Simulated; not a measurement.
# LiBeH3Ni2Pd2Ta, r2SCAN: a self-consistent calculation at fixed positions

Program: an electronic-structure code (development build), plane waves with its own PAW datasets. The cell is a stack of two films. It was generated, and needn't be a real material.

## Input

Lengths are in Å, energies in eV and positions fractional. Keys for the starting density, mixing and convergence are left out.

```yaml
crystal:
  lattice:
    - [3.21988, 0.015845, -0.011961]
    - [-0.015845, -3.238418, 0.023418]
    - [-0.034514, -0.067571, 9.362655]
  atoms:
    - { symbol: Li, position: [0.609807, 0.296764, 0.218518] }
    - { symbol: Be, position: [0.113234, 0.791794, 0.074903] }
    - { symbol: H, position: [0.121357, 0.306738, 0.072859] }
    - { symbol: H, position: [0.615622, 0.797452, 0.075681] }
    - { symbol: H, position: [0.119881, 0.805769, 0.220781] }
    - { symbol: Ni, position: [0.54149, 0.878643, 0.746219] }
    - { symbol: Ni, position: [0.042232, 0.393211, 0.743117] }
    - { symbol: Pd, position: [0.54068, 0.387589, 0.590599] }
    - { symbol: Pd, position: [0.045942, 0.880439, 0.898128] }
    - { symbol: Ta, position: [0.058161, 0.88829, 0.400309] }
kpoints:
  mp_grid: { grid: [6, 6, 2], shift: [0.0, 0.0, 0.5] }
magnetization:
  spin_polarized: false
scf:
  occupations: { method: cold, width: 0.0378 }
  lower_state_search: "off"
hamiltonian:
  pseudopotentials: { kind: paw }
  xc: r2scan
basis:
  ecutwfc: 500
```

## Result

- Free energy: -35943.1498 eV per cell, -3594.3150 eV per atom (its zero depends on the PAW datasets)
- Energy extrapolated to zero smearing: -35943.1495 eV per cell
- Valence electrons: 93
- k-points at the start of the run: 36
- Spin: not polarised

Electrons near each atom are the smooth valence density's integral over a sphere (radii in Å: Li 1.40, Be 1.31, H 0.66, Ni 1.38, Pd 1.40, Ta 1.40). The spheres may overlap, only waves up to 11 Å⁻¹ are summed, and the values aren't ionic charges.

| Atom | Electrons |
|---|---|
| Li 1 | 3.03 |
| Be 2 | 4.38 |
| H 3 | 0.69 |
| H 4 | 0.69 |
| H 5 | 0.83 |
| Ni 6 | 19.20 |
| Ni 7 | 19.20 |
| Pd 8 | 18.15 |
| Pd 9 | 18.36 |
| Ta 10 | 11.07 |

Long-wave Fourier components of the smooth valence density, as its integral over the cell times exp(-iG·r), in electrons:

| h k l | d, Å | Re | Im |
|---|---|---|---|
| 0 0 1 | 9.362 | -7.57 | 41.9 |
| 0 0 2 | 4.681 | -19.4 | 4.18 |
| 0 1 0 | 3.238 | 3.99 | 5.50 |
| 1 0 0 | 3.220 | 5.97 | -2.73 |
| 0 0 3 | 3.121 | 1.37 | -10.8 |
| 0 1 1 | 3.074 | 10.8 | 6.73 |
| 1 0 -1 | 3.051 | 14.1 | -1.16 |
| 0 1 -1 | 3.047 | 10.6 | 13.2 |
| 1 0 1 | 3.038 | 13.3 | -5.77 |
| 0 1 2 | 2.681 | -15.7 | 19.9 |
| 1 0 -2 | 2.662 | -5.77 | -24.5 |
| 0 1 -2 | 2.645 | 17.9 | -18.4 |
| 1 0 2 | 2.644 | 8.30 | 22.1 |
| 0 0 4 | 2.340 | 7.37 | 4.24 |

This state isn't known to be the ground state.
